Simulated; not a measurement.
# Rh4O6Tl4, PBE: a self-consistent calculation at fixed positions

Program: an electronic-structure code (development build), plane waves with its own PAW datasets. The cell is a known structure type with other elements put in, then strained and with its atoms displaced. It was generated, and needn't be a real material.

## Input

Lengths are in Å, energies in eV and positions fractional. Keys for the starting density, mixing and convergence are left out.

```yaml
crystal:
  lattice:
    - [6.094099, -0.196841, 0.099013]
    - [-0.206228, 6.093932, 0.047192]
    - [-2.650495, 0.130113, 5.236542]
  atoms:
    - { symbol: Rh, position: [0.331518, 0.117707, 0.059686] }
    - { symbol: Rh, position: [0.670143, 0.616991, 0.422257] }
    - { symbol: Rh, position: [0.672649, 0.875936, 0.915582] }
    - { symbol: Rh, position: [0.320675, 0.385009, 0.553922] }
    - { symbol: O, position: [0.408046, 0.38683, 0.261232] }
    - { symbol: O, position: [0.596256, 0.875913, 0.219068] }
    - { symbol: O, position: [0.592124, 0.591116, 0.716745] }
    - { symbol: O, position: [0.394824, 0.108964, 0.759427] }
    - { symbol: Tl, position: [0.189381, 0.842616, 0.419339] }
    - { symbol: Tl, position: [0.81941, 0.353614, 0.076022] }
    - { symbol: Tl, position: [0.82784, 0.163359, 0.56784] }
    - { symbol: Tl, position: [0.185546, 0.657057, 0.923573] }
    - { symbol: O, position: [0.998486, 0.984054, 0.008442] }
    - { symbol: O, position: [0.991471, 0.500636, 0.493652] }
kpoints:
  mp_grid: { grid: [4, 3, 4], shift: [0.0, 0.0, 0.5] }
magnetization:
  spin_polarized: false
scf:
  occupations: { method: fermi_dirac }
  lower_state_search: "off"
hamiltonian:
  pseudopotentials: { kind: paw }
  xc: pbe
basis:
  ecutwfc: 420
```

## Result

- Free energy: -74775.5718 eV per cell, -5341.1123 eV per atom (its zero depends on the PAW datasets)
- Energy extrapolated to zero smearing: -74775.3927 eV per cell
- Valence electrons: 156
- k-points at the start of the run: 24
- Spin: not polarised

Electrons near each atom are the smooth valence density's integral over a sphere (radii in Å: Rh 1.40, O 0.95, Tl 1.40). The spheres may overlap, only waves up to 11 Å⁻¹ are summed, and the values aren't ionic charges.

| Atom | Electrons |
|---|---|
| Rh 1 | 16.56 |
| Rh 2 | 16.81 |
| Rh 3 | 16.57 |
| Rh 4 | 16.69 |
| O 5 | 5.70 |
| O 6 | 5.68 |
| O 7 | 5.71 |
| O 8 | 5.66 |
| Tl 9 | 11.38 |
| Tl 10 | 11.35 |
| Tl 11 | 11.35 |
| Tl 12 | 11.35 |
| O 13 | 5.70 |
| O 14 | 5.70 |

Long-wave Fourier components of the smooth valence density, as its integral over the cell times exp(-iG·r), in electrons:

| h k l | d, Å | Re | Im |
|---|---|---|---|
| 0 1 0 | 6.083 | -2.21 | 1.12 |
| 1 0 0 | 5.476 | -16.8 | -0.72 |
| 0 0 1 | 5.278 | -0.69 | -1.17 |
| 1 0 -1 | 5.059 | -0.52 | 0.07 |
| 1 -1 0 | 4.179 | 11.5 | -0.74 |
| 0 1 1 | 4.021 | 28.8 | 3.65 |
| 1 -1 -1 | 4.019 | -0.65 | -1.67 |
| 1 1 0 | 3.969 | -11.0 | -2.18 |
| 0 1 -1 | 3.953 | 28.8 | -0.68 |
| 1 1 -1 | 3.772 | -2.11 | 2.16 |
| 1 0 1 | 3.172 | -0.39 | 0.17 |
| 0 2 0 | 3.042 | 5.17 | 1.81 |
| 2 0 -1 | 3.030 | 0.08 | 0.62 |
| 1 0 -2 | 2.929 | 21.9 | -2.29 |

This state isn't known to be the ground state.
